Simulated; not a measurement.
# Tl2Pd2, r2SCAN: a self-consistent calculation at fixed positions

Program: an electronic-structure code (development build), plane waves with its own PAW datasets. The cell is a known structure type with other elements put in, at an estimated volume. It was generated, and needn't be a real material.

## Input

Lengths are in Å, energies in eV and positions fractional. Keys for the starting density, mixing and convergence are left out.

```yaml
crystal:
  lattice:
    - [4.75837409, 0.0, 0.0]
    - [0.0, 4.75837409, 0.0]
    - [0.0, 0.0, 3.8832974]
  atoms:
    - { symbol: Tl, position: [0.0, 0.5, 0.5] }
    - { symbol: Tl, position: [0.5, 0.0, 0.5] }
    - { symbol: Pd, position: [0.0, 0.0, 0.0] }
    - { symbol: Pd, position: [0.5, 0.5, 0.0] }
kpoints:
  mp_grid: { grid: [4, 4, 5], shift: [0.0, 0.0, 0.5] }
magnetization:
  spin_polarized: false
scf:
  occupations: { method: fermi_dirac }
  lower_state_search: "off"
hamiltonian:
  pseudopotentials: { kind: paw }
  xc: r2scan
basis:
  ecutwfc: 500
```

## Result

- Free energy: -36888.8571 eV per cell, -9222.2143 eV per atom (its zero depends on the PAW datasets)
- Energy extrapolated to zero smearing: -36888.8301 eV per cell
- Valence electrons: 62
- k-points at the start of the run: 18
- Spin: not polarised

Electrons near each atom are the smooth valence density's integral over a sphere (radii in Å: Tl 1.40, Pd 1.40). The spheres may overlap, only waves up to 11 Å⁻¹ are summed, and the values aren't ionic charges.

| Atom | Electrons |
|---|---|
| Tl 1 | 11.24 |
| Tl 2 | 11.24 |
| Pd 3 | 17.11 |
| Pd 4 | 17.11 |

Long-wave Fourier components of the smooth valence density, as its integral over the cell times exp(-iG·r), in electrons:

| h k l | d, Å | Re | Im |
|---|---|---|---|
| 0 0 1 | 3.883 | 10.3 | 0.00 |
| 1 1 0 | 3.365 | 9.92 | 0.00 |
| 1 -1 0 | 3.365 | 9.92 | 0.00 |
| 1 1 1 | 2.543 | 31.4 | 0.00 |
| 1 1 -1 | 2.543 | 31.4 | 0.00 |
| 1 -1 1 | 2.543 | 31.4 | 0.00 |
| 1 -1 -1 | 2.543 | 31.4 | 0.00 |
| 0 2 0 | 2.379 | 29.0 | 0.00 |
| 2 0 0 | 2.379 | 29.0 | 0.00 |
| 0 2 1 | 2.029 | 7.36 | 0.00 |
| 0 2 -1 | 2.029 | 7.36 | 0.00 |
| 2 0 1 | 2.029 | 7.36 | 0.00 |
| 2 0 -1 | 2.029 | 7.36 | 0.00 |
| 0 0 2 | 1.942 | 21.4 | 0.00 |

This state isn't known to be the ground state.
